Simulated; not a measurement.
# O2Cr, a composed functional: a self-consistent calculation at fixed positions

Program: an electronic-structure code (development build), plane waves with its own PAW datasets. The cell is a crystal's, with a point defect. It was generated, and needn't be a real material.

## Input

Lengths are in Å, energies in eV and positions fractional. Keys for the starting density, mixing and convergence are left out.

```yaml
crystal:
  lattice:
    - [1.471344, 2.583163, -0.033388]
    - [-1.463259, 2.578495, -0.007109]
    - [-0.05696, -1.76883, 6.048542]
  atoms:
    - { symbol: O, position: [0.132223, 0.141595, 0.377994] }
    - { symbol: O, position: [0.869766, 0.884262, 0.615103] }
    - { symbol: Cr, position: [0.51763, 0.446724, 0.494619], spin: 3.0 }
kpoints:
  mp_grid: { grid: [7, 7, 3], shift: [0, 0, 0] }
magnetization:
  spin_polarized: true
scf:
  occupations: { method: fermi_dirac }
hamiltonian:
  pseudopotentials: { kind: paw }
  xc: { preset: r2scan0, exx: 0.394 }
basis:
  ecutwfc: 500
```

## Result

- Free energy: -4515.1541 eV per cell, -1505.0514 eV per atom (its zero depends on the PAW datasets)
- Energy extrapolated to zero smearing: -4515.1541 eV per cell
- Valence electrons: 26
- k-points at the start of the run: 74
- Spin: collinear
- Total spin moment of the cell: about 2.0 μB

Electrons near each atom are the smooth valence density's integral over a sphere (radii in Å: O 0.95, Cr 1.40). The spheres may overlap, only waves up to 11 Å⁻¹ are summed, and the values aren't ionic charges. The spin moments are the program's own, from other spheres that don't overlap.

| Atom | Electrons | Spin moment, μB |
|---|---|---|
| O 1 | 5.96 | 0.02 |
| O 2 | 5.93 | -0.08 |
| Cr 3 | 15.49 | 1.60 |

Long-wave Fourier components of the smooth valence density, as its integral over the cell times exp(-iG·r), in electrons:

| h k l | d, Å | Re | Im |
|---|---|---|---|
| 0 0 1 | 6.034 | -20.4 | -0.61 |
| 0 0 2 | 3.017 | 9.91 | 0.65 |
| 1 1 -1 | 2.560 | -2.13 | -2.17 |
| 0 1 0 | 2.525 | -2.07 | -3.15 |
| 1 0 0 | 2.521 | -2.54 | 0.85 |
| 1 0 -1 | 2.473 | 7.82 | -1.10 |
| 1 1 0 | 2.471 | 7.23 | 1.74 |
| 0 1 -1 | 2.447 | 7.37 | 2.38 |
| 1 1 -2 | 2.257 | 0.17 | 2.13 |
| 0 1 1 | 2.227 | -0.22 | 3.08 |
| 1 0 1 | 2.202 | 0.24 | -0.69 |
| 1 0 -2 | 2.110 | -11.3 | 1.43 |
| 1 1 1 | 2.086 | -10.7 | -1.44 |
| 0 1 -2 | 2.076 | -10.8 | -1.26 |

This state isn't known to be the ground state. A hybrid can settle in a wrong state on a partly filled d or f shell, so these values are doubtful.
